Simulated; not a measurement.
# Pd3Cm, PBE: a self-consistent calculation at fixed positions

Program: an electronic-structure code (development build), plane waves with its own PAW datasets. The cell is strained, with displaced atoms. It was generated, and needn't be a real material.

## Input

Lengths are in Å, energies in eV and positions fractional. Keys for the starting density, mixing and convergence are left out.

```yaml
crystal:
  lattice:
    - [4.011593, -0.056643, 0.003155]
    - [-0.056643, 4.076804, -0.00744]
    - [0.003155, -0.00744, 4.104165]
  atoms:
    - { symbol: Pd, position: [0.980499, 0.511099, 0.504288] }
    - { symbol: Pd, position: [0.500873, 0.994566, 0.517322] }
    - { symbol: Pd, position: [0.503916, 0.503075, 0.99496] }
    - { symbol: Cm, position: [0.997137, 0.995123, 0.985941] }
kpoints:
  mp_grid: { grid: [5, 5, 5], shift: [0.0, 0.0, 0.0] }
magnetization:
  spin_polarized: false
scf:
  occupations: { method: fermi_dirac }
  lower_state_search: "off"
hamiltonian:
  pseudopotentials: { kind: paw }
  xc: pbe
basis:
  ecutwfc: 420
```

## Result

- Free energy: -37111.0195 eV per cell, -9277.7549 eV per atom (its zero depends on the PAW datasets)
- Energy extrapolated to zero smearing: -37110.6446 eV per cell
- Valence electrons: 72
- k-points at the start of the run: 63
- Spin: not polarised

Electrons near each atom are the smooth valence density's integral over a sphere (radii in Å: Pd 1.40, Cm 1.40). The spheres may overlap, only waves up to 11 Å⁻¹ are summed, and the values aren't ionic charges.

| Atom | Electrons |
|---|---|
| Pd 1 | 17.41 |
| Pd 2 | 17.42 |
| Pd 3 | 17.41 |
| Cm 4 | 15.72 |

Long-wave Fourier components of the smooth valence density, as its integral over the cell times exp(-iG·r), in electrons:

| h k l | d, Å | Re | Im |
|---|---|---|---|
| 0 0 1 | 4.104 | -1.63 | 3.48 |
| 0 1 0 | 4.076 | -1.65 | 2.12 |
| 1 0 0 | 4.010 | -1.79 | 2.35 |
| 1 -1 0 | 2.899 | -1.85 | -1.90 |
| 0 1 -1 | 2.897 | -1.96 | -2.06 |
| 0 1 1 | 2.887 | -2.16 | 0.72 |
| 1 0 1 | 2.870 | -2.15 | -1.45 |
| 1 0 -1 | 2.866 | -2.02 | -0.52 |
| 1 1 0 | 2.819 | -2.10 | -0.94 |
| 1 -1 1 | 2.372 | 34.7 | 0.93 |
| 1 -1 -1 | 2.364 | 34.5 | 1.60 |
| 1 1 -1 | 2.325 | 33.9 | 1.00 |
| 1 1 1 | 2.322 | 33.9 | 0.33 |
| 0 0 2 | 2.052 | 28.4 | -0.60 |

This state isn't known to be the ground state.
